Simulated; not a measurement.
# Pb2Pd2Ba2, PBE: a self-consistent calculation at fixed positions

Program: an electronic-structure code (development build), plane waves with its own PAW datasets. The cell is a known structure type with other elements put in, at an estimated volume. It was generated, and needn't be a real material.

## Input

Lengths are in Å, energies in eV and positions fractional. Keys for the starting density, mixing and convergence are left out.

```yaml
crystal:
  lattice:
    - [2.368323, 4.102056, 0.0]
    - [-2.368323, 4.102056, 0.0]
    - [0.0, 0.0, 8.958525]
  atoms:
    - { symbol: Pb, position: [0.3333, 0.3334, 0.75] }
    - { symbol: Pb, position: [0.6666, 0.6667, 0.25] }
    - { symbol: Pd, position: [0.0, 0.0, 0.0] }
    - { symbol: Pd, position: [0.0, 0.0, 0.5] }
    - { symbol: Ba, position: [0.3333, 0.3334, 0.25] }
    - { symbol: Ba, position: [0.6666, 0.6667, 0.75] }
kpoints:
  mp_grid: { grid: [5, 5, 2], shift: [0.0, 0.0, 0.5] }
magnetization:
  spin_polarized: false
scf:
  occupations: { method: fermi_dirac, width: 0.0603 }
  lower_state_search: "off"
hamiltonian:
  pseudopotentials: { kind: paw }
  xc: pbe
basis:
  ecutwfc: 420
```

## Result

- Free energy: -49651.7681 eV per cell, -8275.2947 eV per atom (its zero depends on the PAW datasets)
- Energy extrapolated to zero smearing: -49651.7316 eV per cell
- Valence electrons: 84
- k-points at the start of the run: 9
- Spin: not polarised

Electrons near each atom are the smooth valence density's integral over a sphere (radii in Å: Pb 1.40, Pd 1.40, Ba 1.40). The spheres may overlap, only waves up to 11 Å⁻¹ are summed, and the values aren't ionic charges.

| Atom | Electrons |
|---|---|
| Pb 1 | 12.27 |
| Pb 2 | 12.27 |
| Pd 3 | 17.03 |
| Pd 4 | 17.03 |
| Ba 5 | 7.66 |
| Ba 6 | 7.66 |

Long-wave Fourier components of the smooth valence density, as its integral over the cell times exp(-iG·r), in electrons:

| h k l | d, Å | Re | Im |
|---|---|---|---|
| 0 0 2 | 4.479 | -2.87 | 0.00 |
| 1 1 0 | 4.102 | 13.4 | 0.00 |
| 0 1 0 | 4.102 | 13.3 | 0.00 |
| 1 0 0 | 4.102 | 13.3 | 0.00 |
| 1 1 1 | 3.730 | -7.48 | 0.00 |
| 1 1 -1 | 3.730 | 7.48 | 0.00 |
| 0 1 1 | 3.730 | 7.48 | 0.00 |
| 0 1 -1 | 3.730 | -7.48 | 0.00 |
| 1 0 1 | 3.730 | 7.48 | 0.00 |
| 1 0 -1 | 3.730 | -7.48 | 0.00 |
| 1 1 2 | 3.025 | 34.4 | 0.00 |
| 1 1 -2 | 3.025 | 34.4 | 0.00 |
| 0 1 2 | 3.025 | 34.4 | 0.00 |
| 0 1 -2 | 3.025 | 34.4 | 0.00 |

This state isn't known to be the ground state.
